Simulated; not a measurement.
# Cu2P2, PBE +U: a self-consistent calculation at fixed positions

Program: an electronic-structure code (development build), plane waves with its own PAW datasets. The cell is a known structure type with other elements put in, at an estimated volume. It was generated, and needn't be a real material.

## Input

Lengths are in Å, energies in eV and positions fractional. Keys for the starting density, mixing and convergence are left out.

```yaml
crystal:
  lattice:
    - [2.62615887, 2.62615887, 0.0]
    - [-2.62615887, 2.62615887, 0.0]
    - [0.0, 0.0, 5.25231774]
  atoms:
    - { symbol: Cu, position: [0.0, 0.0, 0.0], spin: 2.0 }
    - { symbol: Cu, position: [0.5, 0.5, 0.5], spin: 2.0 }
    - { symbol: P, position: [0.5, 0.0, 0.25] }
    - { symbol: P, position: [0.0, 0.5, 0.75] }
kpoints:
  mp_grid: { grid: [5, 5, 4], shift: [0.5, 0.5, 0.0] }
magnetization:
  spin_polarized: true
scf:
  occupations: { method: fermi_dirac, width: 0.0532 }
hamiltonian:
  pseudopotentials: { kind: paw }
  xc: pbe
  hubbard:
    projectors: all-electron-ortho-atomic
    sites: [{ species: Cu, l: d, u_eff: 2.91 }]
basis:
  ecutwfc: 420
```

## Result

- Free energy: -14759.5603 eV per cell, -3689.8901 eV per atom (its zero depends on the PAW datasets)
- Energy extrapolated to zero smearing: -14759.5379 eV per cell
- Valence electrons: 48
- k-points at the start of the run: 18
- Spin: collinear, with every site's spin moment under 0.01 μB

Electrons near each atom are the smooth valence density's integral over a sphere (radii in Å: Cu 1.40, P 1.39). The spheres may overlap, only waves up to 11 Å⁻¹ are summed, and the values aren't ionic charges.

| Atom | Electrons |
|---|---|
| Cu 1 | 19.01 |
| Cu 2 | 19.01 |
| P 3 | 4.46 |
| P 4 | 4.46 |

Long-wave Fourier components of the smooth valence density, as its integral over the cell times exp(-iG·r), in electrons:

| h k l | d, Å | Re | Im |
|---|---|---|---|
| 0 1 1 | 3.032 | 29.2 | -3.48 |
| 0 1 -1 | 3.032 | 29.2 | 3.48 |
| 1 0 1 | 3.032 | 29.2 | 3.48 |
| 1 0 -1 | 3.032 | 29.2 | -3.48 |
| 0 0 2 | 2.626 | 24.7 | 0.00 |
| 1 1 0 | 2.626 | 24.8 | 0.00 |
| 1 -1 0 | 2.626 | 24.8 | 0.00 |
| 0 2 0 | 1.857 | 21.6 | 0.00 |
| 1 1 2 | 1.857 | 21.6 | 0.00 |
| 1 1 -2 | 1.857 | 21.6 | 0.00 |
| 1 -1 2 | 1.857 | 21.6 | 0.00 |
| 1 -1 -2 | 1.857 | 21.6 | 0.00 |
| 2 0 0 | 1.857 | 21.6 | 0.00 |
| 0 1 3 | 1.584 | 18.2 | -0.29 |

This state isn't known to be the ground state.
